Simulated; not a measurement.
# NaHIr3ScB, LDA: a self-consistent calculation at fixed positions

Program: an electronic-structure code (development build), plane waves with its own PAW datasets. The cell is a stack of two films. It was generated, and needn't be a real material.

## Input

Lengths are in Å, energies in eV and positions fractional. Keys for the starting density, mixing and convergence are left out.

```yaml
crystal:
  lattice:
    - [3.686031, -0.101561, 0.021521]
    - [0.101561, -3.707582, 0.016885]
    - [0.044109, -0.034606, 7.58652]
  atoms:
    - { symbol: Na, position: [0.392262, 0.844298, 0.118489] }
    - { symbol: H, position: [0.926595, 0.319223, 0.137819] }
    - { symbol: Ir, position: [0.873123, 0.346878, 0.472576] }
    - { symbol: Ir, position: [0.370356, 0.900581, 0.479866] }
    - { symbol: Ir, position: [0.876114, 0.887678, 0.781606] }
    - { symbol: Sc, position: [0.352367, 0.351974, 0.778476] }
    - { symbol: B, position: [0.899473, 0.921629, 0.469096] }
kpoints:
  mp_grid: { grid: [5, 5, 3], shift: [0.5, 0.0, 0.0] }
magnetization:
  spin_polarized: false
scf:
  occupations: { method: fermi_dirac }
  lower_state_search: "off"
hamiltonian:
  pseudopotentials: { kind: paw }
  xc: lda
basis:
  ecutwfc: 420
```

## Result

- Free energy: -38705.1607 eV per cell, -5529.3087 eV per atom (its zero depends on the PAW datasets)
- Energy extrapolated to zero smearing: -38705.0724 eV per cell
- Valence electrons: 75
- k-points at the start of the run: 38
- Spin: not polarised

Electrons near each atom are the smooth valence density's integral over a sphere (radii in Å: Na 1.40, H 0.66, Ir 1.40, Sc 1.40, B 1.15). The spheres may overlap, only waves up to 11 Å⁻¹ are summed, and the values aren't ionic charges.

| Atom | Electrons |
|---|---|
| Na 1 | 8.35 |
| H 2 | 0.48 |
| Ir 3 | 16.90 |
| Ir 4 | 16.90 |
| Ir 5 | 16.08 |
| Sc 6 | 9.94 |
| B 7 | 5.66 |

Long-wave Fourier components of the smooth valence density, as its integral over the cell times exp(-iG·r), in electrons:

| h k l | d, Å | Re | Im |
|---|---|---|---|
| 0 0 1 | 7.586 | -21.7 | 13.4 |
| 0 0 2 | 3.793 | 6.89 | 7.17 |
| 0 1 0 | 3.703 | 12.9 | 5.07 |
| 1 0 0 | 3.682 | 0.72 | -0.89 |
| 0 1 1 | 3.339 | 0.82 | 7.52 |
| 1 0 1 | 3.327 | -8.33 | 3.07 |
| 0 1 -1 | 3.317 | -1.77 | 4.64 |
| 1 0 -1 | 3.298 | 0.24 | -9.18 |
| 1 1 0 | 2.686 | 0.85 | -9.03 |
| 0 1 2 | 2.661 | 5.58 | -3.08 |
| 1 0 2 | 2.657 | -7.38 | 5.16 |
| 0 1 -2 | 2.638 | -4.42 | -0.42 |
| 1 0 -2 | 2.627 | 3.08 | -7.82 |
| 1 1 1 | 2.543 | -20.7 | 11.3 |

This state isn't known to be the ground state.
